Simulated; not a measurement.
# Tl2Ba3Os2O5, r2SCAN: a self-consistent calculation at fixed positions

Program: an electronic-structure code (development build), plane waves with its own PAW datasets. The cell is a known structure type with other elements put in, then strained and with its atoms displaced. It was generated, and needn't be a real material.

## Input

Lengths are in Å, energies in eV and positions fractional. Keys for the starting density, mixing and convergence are left out.

```yaml
crystal:
  lattice:
    - [0.000693, 4.100783, 0.001785]
    - [4.109777, 0.000693, 0.002224]
    - [2.048751, 2.045532, -11.93132]
  atoms:
    - { symbol: Tl, position: [0.582088, 0.554217, 0.845517] }
    - { symbol: Tl, position: [0.42933, 0.429773, 0.15002] }
    - { symbol: Ba, position: [0.976025, 0.006754, 0.9992] }
    - { symbol: Ba, position: [0.161964, 0.180687, 0.660289] }
    - { symbol: Ba, position: [0.818572, 0.866024, 0.331092] }
    - { symbol: Os, position: [0.69458, 0.690422, 0.585809] }
    - { symbol: Os, position: [0.320363, 0.301476, 0.41207] }
    - { symbol: O, position: [0.476686, 0.530639, 0.010749] }
    - { symbol: O, position: [0.560371, 0.068707, 0.817602] }
    - { symbol: O, position: [0.09874, 0.607966, 0.790643] }
    - { symbol: O, position: [0.366544, 0.940915, 0.182515] }
    - { symbol: O, position: [0.930044, 0.413035, 0.186432] }
kpoints:
  mp_grid: { grid: [5, 5, 2], shift: [0.0, 0.0, 0.0] }
magnetization:
  spin_polarized: false
scf:
  occupations: { method: methfessel_paxton, width: 0.2778 }
  lower_state_search: "off"
hamiltonian:
  pseudopotentials: { kind: paw }
  xc: r2scan
total_charge: -1
basis:
  ecutwfc: 500
```

## Result

- Free energy: -66420.8945 eV per cell, -5535.0745 eV per atom (its zero depends on the PAW datasets)
- Energy extrapolated to zero smearing: -66420.8918 eV per cell
- Valence electrons: 119
- k-points at the start of the run: 26
- Spin: not polarised

Electrons near each atom are the smooth valence density's integral over a sphere (radii in Å: Tl 1.40, Ba 1.40, Os 1.40, O 0.95). The spheres may overlap, only waves up to 11 Å⁻¹ are summed, and the values aren't ionic charges.

| Atom | Electrons |
|---|---|
| Tl 1 | 11.88 |
| Tl 2 | 12.73 |
| Ba 3 | 7.41 |
| Ba 4 | 7.63 |
| Ba 5 | 7.60 |
| Os 6 | 14.67 |
| Os 7 | 14.68 |
| O 8 | 6.11 |
| O 9 | 5.75 |
| O 10 | 5.72 |
| O 11 | 5.78 |
| O 12 | 5.77 |

Long-wave Fourier components of the smooth valence density, as its integral over the cell times exp(-iG·r), in electrons:

| h k l | d, Å | Re | Im |
|---|---|---|---|
| 0 0 1 | 11.933 | 2.13 | -0.33 |
| 0 0 2 | 5.967 | -5.19 | -2.42 |
| 0 1 0 | 4.051 | -17.3 | -0.85 |
| 0 1 1 | 4.049 | -15.3 | -0.76 |
| 1 0 0 | 4.042 | -19.0 | -1.44 |
| 1 0 1 | 4.041 | -14.6 | -0.80 |
| 0 0 3 | 3.978 | -13.3 | -2.60 |
| 0 1 -1 | 3.653 | 6.69 | 1.86 |
| 0 1 2 | 3.650 | 4.25 | 3.19 |
| 1 0 -1 | 3.646 | 5.35 | -0.81 |
| 1 0 2 | 3.644 | -0.83 | -0.84 |
| 0 1 -2 | 3.116 | -6.08 | -2.27 |
| 0 1 3 | 3.113 | -3.45 | 3.28 |
| 1 0 -2 | 3.112 | -5.43 | 3.95 |

This state isn't known to be the ground state.
